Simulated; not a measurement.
# YV2O8K3, a composed functional: a self-consistent calculation at fixed positions

Program: an electronic-structure code (development build), plane waves with its own PAW datasets. The cell is strained, with displaced atoms. It was generated, and needn't be a real material.

## Input

Lengths are in Å, energies in eV and positions fractional. Keys for the starting density, mixing and convergence are left out.

```yaml
crystal:
  lattice:
    - [5.86012676, 0.01136726, -0.03256681]
    - [-2.92021904, 5.03557706, 0.02764157]
    - [-0.04219268, 0.01699179, 7.59717923]
  atoms:
    - { symbol: "Y", position: [0.00301195, 1.08e-06, 0.49747863] }
    - { symbol: V, position: [0.66493854, 0.33455744, 0.74484802], spin: 2.0 }
    - { symbol: V, position: [0.331978, 0.6637181, 0.25016618], spin: 2.0 }
    - { symbol: O, position: [0.66831519, 0.33627724, 0.9607734] }
    - { symbol: O, position: [0.33534932, 0.66790219, 0.04335399] }
    - { symbol: O, position: [0.34995064, 0.17660465, 0.6739316] }
    - { symbol: O, position: [0.82497881, 0.17411471, 0.67381229] }
    - { symbol: O, position: [0.82564523, 0.6526355, 0.67616157] }
    - { symbol: O, position: [0.17020789, 0.34808168, 0.32972928] }
    - { symbol: O, position: [0.17232285, 0.82366306, 0.32716923] }
    - { symbol: O, position: [0.64747507, 0.82701413, 0.3262811] }
    - { symbol: K, position: [0.66607553, 0.33291259, 0.2948366] }
    - { symbol: K, position: [0.33146069, 0.66392888, 0.7089891] }
    - { symbol: K, position: [0.00237493, 0.99838303, 0.00016314] }
kpoints:
  mp_grid: { grid: [4, 4, 3], shift: [0.5, 0.5, 0.5] }
magnetization:
  spin_polarized: true
scf:
  occupations: { method: fermi_dirac, width: 0.0193 }
hamiltonian:
  pseudopotentials: { kind: paw }
  xc: { exchange: rpw86, correlation: lyp }
basis:
  ecutwfc: 420
```

## Result

- Free energy: -19036.6451 eV per cell, -1359.7604 eV per atom (its zero depends on the PAW datasets)
- Energy extrapolated to zero smearing: -19036.6451 eV per cell
- Valence electrons: 112
- k-points at the start of the run: 24
- Spin: collinear, with every site's spin moment under 0.01 μB

Electrons near each atom are the smooth valence density's integral over a sphere (radii in Å: Y 1.40, V 1.40, O 0.95, K 1.40). The spheres may overlap, only waves up to 11 Å⁻¹ are summed, and the values aren't ionic charges.

| Atom | Electrons |
|---|---|
| Y 1 | 9.15 |
| V 2 | 15.30 |
| V 3 | 15.46 |
| O 4 | 5.72 |
| O 5 | 5.81 |
| O 6 | 5.80 |
| O 7 | 5.76 |
| O 8 | 5.79 |
| O 9 | 5.79 |
| O 10 | 5.77 |
| O 11 | 5.78 |
| K 12 | 7.87 |
| K 13 | 7.87 |
| K 14 | 7.79 |

Long-wave Fourier components of the smooth valence density, as its integral over the cell times exp(-iG·r), in electrons:

| h k l | d, Å | Re | Im |
|---|---|---|---|
| 0 0 1 | 7.597 | -11.0 | -0.14 |
| 1 0 0 | 5.075 | -4.43 | -0.26 |
| 1 -1 0 | 5.058 | -4.35 | -0.21 |
| 0 1 0 | 5.041 | -4.88 | -0.01 |
| 1 0 -1 | 4.234 | 12.1 | 0.12 |
| 1 -1 -1 | 4.233 | -23.5 | -0.25 |
| 0 1 1 | 4.209 | 12.1 | 0.42 |
| 1 0 1 | 4.206 | -23.4 | -0.28 |
| 0 1 -1 | 4.192 | -23.3 | 0.79 |
| 1 -1 1 | 4.187 | 12.5 | 0.43 |
| 0 0 2 | 3.798 | -25.2 | -0.09 |
| 1 -1 -2 | 3.055 | 16.5 | -0.55 |
| 1 0 -2 | 3.052 | 18.0 | -0.72 |
| 0 1 2 | 3.040 | 18.2 | 0.11 |

This state isn't known to be the ground state.
